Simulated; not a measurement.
# CsYS2, r2SCAN: a self-consistent calculation at fixed positions

Program: an electronic-structure code (development build), plane waves with its own PAW datasets. The cell is a known structure type with other elements put in, then strained and with its atoms displaced. It was generated, and needn't be a real material.

## Input

Lengths are in Å, energies in eV and positions fractional. Keys for the starting density, mixing and convergence are left out.

```yaml
crystal:
  lattice:
    - [2.079462, 3.620883, 0.012558]
    - [-2.046731, 3.601985, 0.031287]
    - [-2.094093, 1.243629, 8.085517]
  atoms:
    - { symbol: Cs, position: [0.966381, 0.034834, 0.997114] }
    - { symbol: "Y", position: [0.51621, 0.970455, 0.520349] }
    - { symbol: S, position: [0.2296, 0.533361, 0.686912] }
    - { symbol: S, position: [0.76573, 0.475289, 0.291078] }
kpoints:
  mp_grid: { grid: [5, 5, 3], shift: [0.0, 0.5, 0.0] }
magnetization:
  spin_polarized: false
scf:
  occupations: { method: cold, width: 0.0119 }
  lower_state_search: "off"
hamiltonian:
  pseudopotentials: { kind: paw }
  xc: r2scan
basis:
  ecutwfc: 500
```

## Result

- Free energy: -11365.4006 eV per cell, -2841.3501 eV per atom (its zero depends on the PAW datasets)
- Energy extrapolated to zero smearing: -11365.4006 eV per cell
- Valence electrons: 32
- k-points at the start of the run: 38
- Spin: not polarised

Electrons near each atom are the smooth valence density's integral over a sphere (radii in Å: Cs 1.40, Y 1.40, S 1.32). The spheres may overlap, only waves up to 11 Å⁻¹ are summed, and the values aren't ionic charges.

| Atom | Electrons |
|---|---|
| Cs 1 | 6.71 |
| Y 2 | 8.66 |
| S 3 | 5.42 |
| S 4 | 5.28 |

Long-wave Fourier components of the smooth valence density, as its integral over the cell times exp(-iG·r), in electrons:

| h k l | d, Å | Re | Im |
|---|---|---|---|
| 0 0 1 | 8.068 | -5.51 | 1.01 |
| 0 0 2 | 4.034 | 4.97 | -2.38 |
| 1 1 0 | 3.565 | -1.57 | -0.53 |
| 1 0 0 | 3.557 | -1.34 | 1.46 |
| 0 1 1 | 3.537 | -1.14 | -1.13 |
| 1 1 1 | 3.472 | 3.35 | -0.59 |
| 1 0 -1 | 3.450 | 3.21 | 1.23 |
| 0 1 0 | 3.410 | 3.01 | 0.45 |
| 0 1 2 | 3.093 | 13.5 | -0.36 |
| 1 0 1 | 3.089 | 13.4 | -0.03 |
| 1 1 -1 | 3.084 | 13.6 | 0.58 |
| 1 1 2 | 2.912 | 0.66 | 1.30 |
| 1 0 -2 | 2.890 | 0.37 | -0.60 |
| 0 1 -1 | 2.853 | 0.31 | -2.39 |

This state isn't known to be the ground state.
